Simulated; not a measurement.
# C4NH11, a composed functional: a self-consistent calculation at fixed positions

Program: an electronic-structure code (development build), plane waves with its own PAW datasets. The system is an isolated atom, molecule or cluster in a periodic box.

## Input

Lengths are in Å, energies in eV and positions fractional. Keys for the starting density, mixing and convergence are left out.

```yaml
crystal:
  lattice:
    - [16.569019, 0.0, 0.0]
    - [0.0, 14.489086, 0.0]
    - [0.0, 0.0, 15.683292]
  atoms:
    - { symbol: C, position: [0.584256609, 0.52277865, 0.493237829] }
    - { symbol: "N", position: [0.551515246, 0.497099044, 0.576121543] }
    - { symbol: C, position: [0.461282268, 0.526558423, 0.568844972] }
    - { symbol: C, position: [0.415392742, 0.464882841, 0.502810204] }
    - { symbol: C, position: [0.402240212, 0.512972093, 0.417873702] }
    - { symbol: H, position: [0.649038813, 0.507881832, 0.496180552] }
    - { symbol: H, position: [0.557176082, 0.484023844, 0.442478945] }
    - { symbol: H, position: [0.576406599, 0.592972683, 0.477677807] }
    - { symbol: H, position: [0.549486743, 0.42473697, 0.574704842] }
    - { symbol: H, position: [0.437190384, 0.515265361, 0.629217985] }
    - { symbol: H, position: [0.459730151, 0.598657728, 0.546249956] }
    - { symbol: H, position: [0.448073117, 0.401342272, 0.490358467] }
    - { symbol: H, position: [0.361864333, 0.448884629, 0.531970169] }
    - { symbol: H, position: [0.4584382, 0.55756457, 0.406203552] }
    - { symbol: H, position: [0.396910203, 0.462162927, 0.370782015] }
    - { symbol: H, position: [0.350961187, 0.553793646, 0.423111644] }
kpoints:
  mp_grid: { grid: [1, 1, 1], shift: [0.0, 0.0, 0.0] }
magnetization:
  spin_polarized: false
scf:
  occupations: { method: fixed }
  lower_state_search: "off"
hamiltonian:
  pseudopotentials: { kind: paw }
  xc: { exchange: { b88: 0.88, slater: 0.12 }, correlation: pbesol }
basis:
  ecutwfc: 420
```

## Result

- Free energy: -1564.0408 eV per cell, -97.7526 eV per atom (its zero depends on the PAW datasets)
- Valence electrons: 32
- k-points at the start of the run: 1
- Spin: not polarised

Electrons near each atom are the smooth valence density's integral over a sphere (radii in Å: C 1.06, N 1.02, H 0.66). The spheres may overlap, only waves up to 11 Å⁻¹ are summed, and the values aren't ionic charges.

| Atom | Electrons |
|---|---|
| C 1 | 4.79 |
| N 2 | 5.35 |
| C 3 | 4.58 |
| C 4 | 4.72 |
| C 5 | 4.70 |
| H 6 | 0.88 |
| H 7 | 0.92 |
| H 8 | 0.93 |
| H 9 | 0.92 |
| H 10 | 0.95 |
| H 11 | 0.87 |
| H 12 | 0.89 |
| H 13 | 0.97 |
| H 14 | 0.82 |
| H 15 | 0.94 |
| H 16 | 0.95 |

Long-wave Fourier components of the smooth valence density, as its integral over the cell times exp(-iG·r), in electrons:

| h k l | d, Å | Re | Im |
|---|---|---|---|
| 1 0 0 | 16.569 | -27.6 | -3.02 |
| 0 0 1 | 15.683 | -28.8 | 1.30 |
| 0 1 0 | 14.489 | -30.3 | 0.91 |
| 1 0 1 | 11.390 | 23.0 | 0.68 |
| 1 0 -1 | 11.390 | 26.5 | 4.11 |
| 1 1 0 | 10.907 | 25.6 | 1.96 |
| 1 -1 0 | 10.907 | 26.6 | 3.61 |
| 0 1 1 | 10.643 | 27.4 | -2.02 |
| 0 1 -1 | 10.643 | 27.1 | 0.51 |
| 1 1 1 | 8.954 | -21.2 | 0.17 |
| 1 1 -1 | 8.954 | -24.5 | -3.17 |
| 1 -1 1 | 8.954 | -22.2 | -1.24 |
| 1 -1 -1 | 8.954 | -25.8 | -4.52 |
| 2 0 0 | 8.284 | 16.5 | 4.38 |

This state isn't known to be the ground state.
